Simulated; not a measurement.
# Cs2NaVCl6, a composed functional: a self-consistent calculation at fixed positions

Program: an electronic-structure code (development build), plane waves with its own PAW datasets. The cell is strained, with displaced atoms. It was generated, and needn't be a real material.

## Input

Lengths are in Å, energies in eV and positions fractional. Keys for the starting density, mixing and convergence are left out.

```yaml
crystal:
  lattice:
    - [0.039768, 5.555181, 5.435789]
    - [5.397228, -0.029867, 5.505424]
    - [5.055462, 5.283049, 0.3119]
  atoms:
    - { symbol: Cs, position: [0.199751, 0.258813, 0.23342] }
    - { symbol: Cs, position: [0.740647, 0.715302, 0.775368] }
    - { symbol: Na, position: [0.445582, 0.531747, 0.488017] }
    - { symbol: V, position: [0.018915, 0.002424, 0.939981] }
    - { symbol: Cl, position: [0.230685, 0.766924, 0.73211] }
    - { symbol: Cl, position: [0.859565, 0.234033, 0.696349] }
    - { symbol: Cl, position: [0.717042, 0.237542, 0.260517] }
    - { symbol: Cl, position: [0.207194, 0.791878, 0.224412] }
    - { symbol: Cl, position: [0.748347, 0.748108, 0.263726] }
    - { symbol: Cl, position: [0.160008, 0.249215, 0.781885] }
kpoints:
  mp_grid: { grid: [3, 3, 3], shift: [0.0, 0.5, 0.0] }
magnetization:
  spin_polarized: false
scf:
  occupations: { method: fermi_dirac }
  lower_state_search: "off"
hamiltonian:
  pseudopotentials: { kind: paw }
  xc:
    exchange: { pbe: { weight: 1.0, kappa: 1.097, mu: 0.1619 } }
    correlation: pbe
basis:
  ecutwfc: 420
```

## Result

- Free energy: -22032.5616 eV per cell, -2203.2562 eV per atom (its zero depends on the PAW datasets)
- Energy extrapolated to zero smearing: -22032.3746 eV per cell
- Valence electrons: 82
- k-points at the start of the run: 14
- Spin: not polarised

Electrons near each atom are the smooth valence density's integral over a sphere (radii in Å: Cs 1.40, Na 1.40, V 1.40, Cl 1.28). The spheres may overlap, only waves up to 11 Å⁻¹ are summed, and the values aren't ionic charges.

| Atom | Electrons |
|---|---|
| Cs 1 | 6.71 |
| Cs 2 | 6.69 |
| Na 3 | 8.27 |
| V 4 | 12.20 |
| Cl 5 | 6.26 |
| Cl 6 | 6.32 |
| Cl 7 | 6.18 |
| Cl 8 | 6.21 |
| Cl 9 | 6.18 |
| Cl 10 | 6.33 |

Long-wave Fourier components of the smooth valence density, as the integral over the cell of the density times exp(-iG·r), in electrons:

| h k l | d, Å | Re | Im |
|---|---|---|---|
| 0 1 0 | 6.309 | 4.91 | 1.15 |
| 1 1 1 | 6.256 | 7.19 | 0.90 |
| 1 0 0 | 6.184 | 13.4 | -3.87 |
| 0 0 1 | 5.780 | 2.65 | 2.73 |
| 1 0 1 | 5.423 | 17.8 | 7.43 |
| 1 1 0 | 5.300 | 17.9 | -8.22 |
| 0 1 1 | 5.190 | 16.4 | 2.45 |
| 2 1 1 | 3.885 | 17.8 | 10.1 |
| 1 -1 0 | 3.865 | 16.3 | 5.37 |
| 1 2 1 | 3.854 | 16.0 | 1.00 |
| 0 1 -1 | 3.702 | 15.0 | -3.54 |
| 1 1 2 | 3.643 | 13.5 | 5.77 |
| 1 0 -1 | 3.577 | 13.3 | -8.84 |
| 2 0 1 | 3.326 | -1.56 | -1.74 |

This state isn't known to be the ground state.
